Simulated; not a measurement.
# Rb2Cl6V2, PBE: a self-consistent calculation at fixed positions

Program: an electronic-structure code (development build), plane waves with its own PAW datasets. The cell is strained, with displaced atoms. It was generated, and needn't be a real material.

## Input

Lengths are in Å, energies in eV and positions fractional. Keys for the starting density, mixing and convergence are left out.

```yaml
crystal:
  lattice:
    - [7.220372, -0.030248, -0.05815]
    - [-3.636381, 6.261931, 0.03912]
    - [-0.049358, 0.009845, 6.130754]
  atoms:
    - { symbol: Rb, position: [0.324587, 0.672013, 0.761793] }
    - { symbol: Rb, position: [0.662037, 0.323866, 0.228786] }
    - { symbol: Cl, position: [0.135448, 0.299377, 0.243894] }
    - { symbol: Cl, position: [0.828585, 0.158288, 0.729505] }
    - { symbol: Cl, position: [0.675621, 0.822885, 0.238839] }
    - { symbol: Cl, position: [0.843966, 0.680531, 0.733702] }
    - { symbol: Cl, position: [0.160939, 0.852916, 0.262081] }
    - { symbol: Cl, position: [0.349938, 0.183938, 0.733628] }
    - { symbol: V, position: [0.971701, 0.993533, 0.017319] }
    - { symbol: V, position: [0.99135, 0.98234, 0.490577] }
kpoints:
  mp_grid: { grid: [3, 3, 3], shift: [0.5, 0.5, 0.5] }
magnetization:
  spin_polarized: false
scf:
  occupations: { method: fermi_dirac }
  lower_state_search: "off"
hamiltonian:
  pseudopotentials: { kind: paw }
  xc: pbe
basis:
  ecutwfc: 420
```

## Result

- Free energy: -18849.1384 eV per cell, -1884.9138 eV per atom (its zero depends on the PAW datasets)
- Energy extrapolated to zero smearing: -18848.8526 eV per cell
- Valence electrons: 86
- k-points at the start of the run: 14
- Spin: not polarised

Electrons near each atom are the smooth valence density's integral over a sphere (radii in Å: Rb 1.40, Cl 1.28, V 1.40). The spheres may overlap, only waves up to 11 Å⁻¹ are summed, and the values aren't ionic charges.

| Atom | Electrons |
|---|---|
| Rb 1 | 7.43 |
| Rb 2 | 7.43 |
| Cl 3 | 6.27 |
| Cl 4 | 6.21 |
| Cl 5 | 6.29 |
| Cl 6 | 6.24 |
| Cl 7 | 6.27 |
| Cl 8 | 6.18 |
| V 9 | 12.01 |
| V 10 | 12.04 |

Long-wave Fourier components of the smooth valence density, as its integral over the cell times exp(-iG·r), in electrons:

| h k l | d, Å | Re | Im |
|---|---|---|---|
| 1 -1 0 | 6.274 | 22.7 | -0.10 |
| 0 1 0 | 6.247 | 23.9 | 0.93 |
| 1 0 0 | 6.228 | 22.8 | 3.50 |
| 0 0 1 | 6.130 | -0.40 | -1.88 |
| 1 -1 -1 | 4.419 | 1.18 | 6.02 |
| 1 0 -1 | 4.396 | -3.70 | 4.35 |
| 0 1 1 | 4.382 | -3.30 | -3.64 |
| 0 1 -1 | 4.369 | 1.23 | 2.34 |
| 1 -1 1 | 4.351 | -2.26 | -0.34 |
| 1 0 1 | 4.342 | 1.02 | -1.45 |
| 1 -2 0 | 3.620 | 20.0 | -1.19 |
| 2 -1 0 | 3.610 | 19.5 | 4.55 |
| 1 1 0 | 3.594 | 20.0 | 3.97 |
| 2 -2 0 | 3.137 | 2.18 | 0.83 |

This state isn't known to be the ground state.
